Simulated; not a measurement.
# PbFeO3, a composed functional: a self-consistent calculation at fixed positions

Program: an electronic-structure code (development build), plane waves with its own PAW datasets. The cell is a known structure type with other elements put in, at an estimated volume. It was generated, and needn't be a real material.

## Input

Lengths are in Å, energies in eV and positions fractional. Keys for the starting density, mixing and convergence are left out.

```yaml
crystal:
  lattice:
    - [3.76513182, 0.0, 0.0]
    - [0.0, 3.76513182, 0.0]
    - [0.0, 0.0, 4.60323738]
  atoms:
    - { symbol: Pb, position: [0.0, 0.0, 0.0] }
    - { symbol: Fe, position: [0.5, 0.5, 0.5677] }
    - { symbol: O, position: [0.5, 0.5, 0.2087] }
    - { symbol: O, position: [0.5, 0.0, 0.6919] }
    - { symbol: O, position: [0.0, 0.5, 0.6919] }
kpoints:
  mp_grid: { grid: [5, 5, 4], shift: [0.5, 0.5, 0.0] }
magnetization:
  spin_polarized: false
scf:
  occupations: { method: fermi_dirac }
  lower_state_search: "off"
hamiltonian:
  pseudopotentials: { kind: paw }
  xc: { exchange: { pbe: 0.51, slater: 0.49 }, correlation: pbe }
basis:
  ecutwfc: 420
```

## Result

- Free energy: -17817.3457 eV per cell, -3563.4691 eV per atom (its zero depends on the PAW datasets)
- Energy extrapolated to zero smearing: -17817.2641 eV per cell
- Valence electrons: 48
- k-points at the start of the run: 18
- Spin: not polarised

Electrons near each atom are the smooth valence density's integral over a sphere (radii in Å: Pb 1.40, Fe 1.40, O 0.95). The spheres may overlap, only waves up to 11 Å⁻¹ are summed, and the values aren't ionic charges.

| Atom | Electrons |
|---|---|
| Pb 1 | 11.95 |
| Fe 2 | 16.89 |
| O 3 | 5.59 |
| O 4 | 5.60 |
| O 5 | 5.60 |

Long-wave Fourier components of the smooth valence density, as the integral over the cell of the density times exp(-iG·r), in electrons:

| h k l | d, Å | Re | Im |
|---|---|---|---|
| 0 0 1 | 4.603 | -4.46 | 10.3 |
| 0 1 0 | 3.765 | -8.39 | 0.00 |
| 1 0 0 | 3.765 | -8.39 | 0.00 |
| 0 1 1 | 2.914 | 16.3 | -0.40 |
| 0 1 -1 | 2.914 | 16.3 | 0.40 |
| 1 0 1 | 2.914 | 16.3 | -0.40 |
| 1 0 -1 | 2.914 | 16.3 | 0.40 |
| 1 1 0 | 2.662 | 12.9 | 0.00 |
| 1 -1 0 | 2.662 | 12.9 | 0.00 |
| 1 1 1 | 2.305 | 0.17 | -6.17 |
| 1 1 -1 | 2.305 | 0.17 | 6.17 |
| 1 -1 1 | 2.305 | 0.17 | -6.17 |
| 1 -1 -1 | 2.305 | 0.17 | 6.17 |
| 0 0 2 | 2.302 | 3.31 | -13.7 |

This state isn't known to be the ground state. Spin polarisation was switched off, and a magnetic state may lie much lower.
